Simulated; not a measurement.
# F2Zr2Si2, PBE: a self-consistent calculation at fixed positions

Program: an electronic-structure code (development build), plane waves with its own PAW datasets. The cell is a known structure type with other elements put in, at an estimated volume. It was generated, and needn't be a real material.

## Input

Lengths are in Å, energies in eV and positions fractional. Keys for the starting density, mixing and convergence are left out.

```yaml
crystal:
  lattice:
    - [3.576488, 0.0, 0.0]
    - [0.0, 3.576488, 0.0]
    - [0.0, 0.0, 6.980685]
  atoms:
    - { symbol: F, position: [0.0, 0.0, 0.0] }
    - { symbol: F, position: [0.5, 0.5, 0.0] }
    - { symbol: Zr, position: [0.5, 0.0, 0.64] }
    - { symbol: Zr, position: [0.0, 0.5, 0.36] }
    - { symbol: Si, position: [0.5, 0.0, 0.255] }
    - { symbol: Si, position: [0.0, 0.5, 0.745] }
kpoints:
  mp_grid: { grid: [5, 5, 3], shift: [0.5, 0.5, 0.5] }
magnetization:
  spin_polarized: false
scf:
  occupations: { method: fermi_dirac }
  lower_state_search: "off"
hamiltonian:
  pseudopotentials: { kind: paw }
  xc: pbe
basis:
  ecutwfc: 420
```

## Result

- Free energy: -11254.7255 eV per cell, -1875.7876 eV per atom (its zero depends on the PAW datasets)
- Energy extrapolated to zero smearing: -11254.6739 eV per cell
- Valence electrons: 46
- k-points at the start of the run: 12
- Spin: not polarised

Electrons near each atom are the smooth valence density's integral over a sphere (radii in Å: F 0.96, Zr 1.40, Si 1.40). The spheres may overlap, only waves up to 11 Å⁻¹ are summed, and the values aren't ionic charges.

| Atom | Electrons |
|---|---|
| F 1 | 6.60 |
| F 2 | 6.60 |
| Zr 3 | 10.24 |
| Zr 4 | 10.24 |
| Si 5 | 3.40 |
| Si 6 | 3.40 |

Long-wave Fourier components of the smooth valence density, as its integral over the cell times exp(-iG·r), in electrons:

| h k l | d, Å | Re | Im |
|---|---|---|---|
| 0 0 1 | 6.981 | -0.07 | 0.00 |
| 0 0 2 | 3.490 | 6.16 | 0.00 |
| 0 1 1 | 3.183 | 0.00 | 7.21 |
| 0 1 -1 | 3.183 | 0.00 | -7.21 |
| 1 0 1 | 3.183 | 0.00 | -7.21 |
| 1 0 -1 | 3.183 | 0.00 | 7.21 |
| 1 1 0 | 2.529 | -0.37 | 0.00 |
| 1 -1 0 | 2.529 | -0.37 | 0.00 |
| 0 1 2 | 2.498 | 0.00 | -8.87 |
| 0 1 -2 | 2.498 | 0.00 | 8.87 |
| 1 0 2 | 2.498 | 0.00 | 8.87 |
| 1 0 -2 | 2.498 | 0.00 | -8.87 |
| 1 1 1 | 2.378 | 14.9 | 0.00 |
| 1 1 -1 | 2.378 | 14.9 | 0.00 |

This state isn't known to be the ground state.
